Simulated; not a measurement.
# Ba6Sn2S2, PBE: a self-consistent calculation at fixed positions

Program: an electronic-structure code (development build), plane waves with its own PAW datasets. The cell is a known structure type with other elements put in, at an estimated volume. It was generated, and needn't be a real material.

## Input

Lengths are in Å, energies in eV and positions fractional. Keys for the starting density, mixing and convergence are left out.

```yaml
crystal:
  lattice:
    - [0.0, 7.894682, 0.0]
    - [7.894682, 0.0, 0.0]
    - [3.947341, 3.947341, -5.582638]
  atoms:
    - { symbol: Ba, position: [0.25, 0.22778, 0.5] }
    - { symbol: Ba, position: [0.75, 0.77222, 0.5] }
    - { symbol: Ba, position: [0.26133, 0.26133, 0.97734] }
    - { symbol: Ba, position: [0.23867, 0.73867, 0.02266] }
    - { symbol: Ba, position: [0.73867, 0.73867, 0.02266] }
    - { symbol: Ba, position: [0.76133, 0.26133, 0.97734] }
    - { symbol: Sn, position: [0.25, 0.7501, 0.5] }
    - { symbol: Sn, position: [0.75, 0.2499, 0.5] }
    - { symbol: S, position: [0.0, 0.0, 0.0] }
    - { symbol: S, position: [0.5, 0.5, 0.0] }
kpoints:
  mp_grid: { grid: [3, 3, 3], shift: [0.0, 0.0, 0.0] }
magnetization:
  spin_polarized: false
scf:
  occupations: { method: fermi_dirac, width: 0.0238 }
  lower_state_search: "off"
hamiltonian:
  pseudopotentials: { kind: paw }
  xc: pbe
basis:
  ecutwfc: 420
```

## Result

- Free energy: -49558.3887 eV per cell, -4955.8389 eV per atom (its zero depends on the PAW datasets)
- Energy extrapolated to zero smearing: -49558.3843 eV per cell
- Valence electrons: 100
- k-points at the start of the run: 8
- Spin: not polarised

Electrons near each atom are the smooth valence density's integral over a sphere (radii in Å: Ba 1.40, Sn 1.40, S 1.32). The spheres may overlap, only waves up to 11 Å⁻¹ are summed, and the values aren't ionic charges.

| Atom | Electrons |
|---|---|
| Ba 1 | 7.46 |
| Ba 2 | 7.46 |
| Ba 3 | 7.46 |
| Ba 4 | 7.46 |
| Ba 5 | 7.46 |
| Ba 6 | 7.46 |
| Sn 7 | 12.17 |
| Sn 8 | 12.17 |
| S 9 | 5.69 |
| S 10 | 5.69 |

Long-wave Fourier components of the smooth valence density, as its integral over the cell times exp(-iG·r), in electrons:

| h k l | d, Å | Re | Im |
|---|---|---|---|
| 0 1 0 | 6.446 | -0.03 | 0.00 |
| 0 1 1 | 6.446 | 0.03 | 0.00 |
| 0 0 1 | 5.583 | -0.38 | 0.00 |
| 1 1 1 | 5.582 | -0.23 | 0.00 |
| 1 -1 0 | 5.582 | -0.23 | 0.00 |
| 1 1 0 | 3.947 | 17.8 | 0.00 |
| 1 1 2 | 3.947 | 17.8 | 0.00 |
| 1 -1 1 | 3.947 | 17.8 | 0.00 |
| 1 -1 -1 | 3.947 | 17.8 | 0.00 |
| 0 2 1 | 3.947 | 17.3 | 0.00 |
| 2 0 1 | 3.947 | 17.7 | 0.00 |
| 0 1 2 | 3.366 | 4.66 | 0.00 |
| 0 1 -1 | 3.366 | -4.66 | 0.00 |
| 1 2 1 | 3.366 | 2.25 | 0.00 |

This state isn't known to be the ground state.
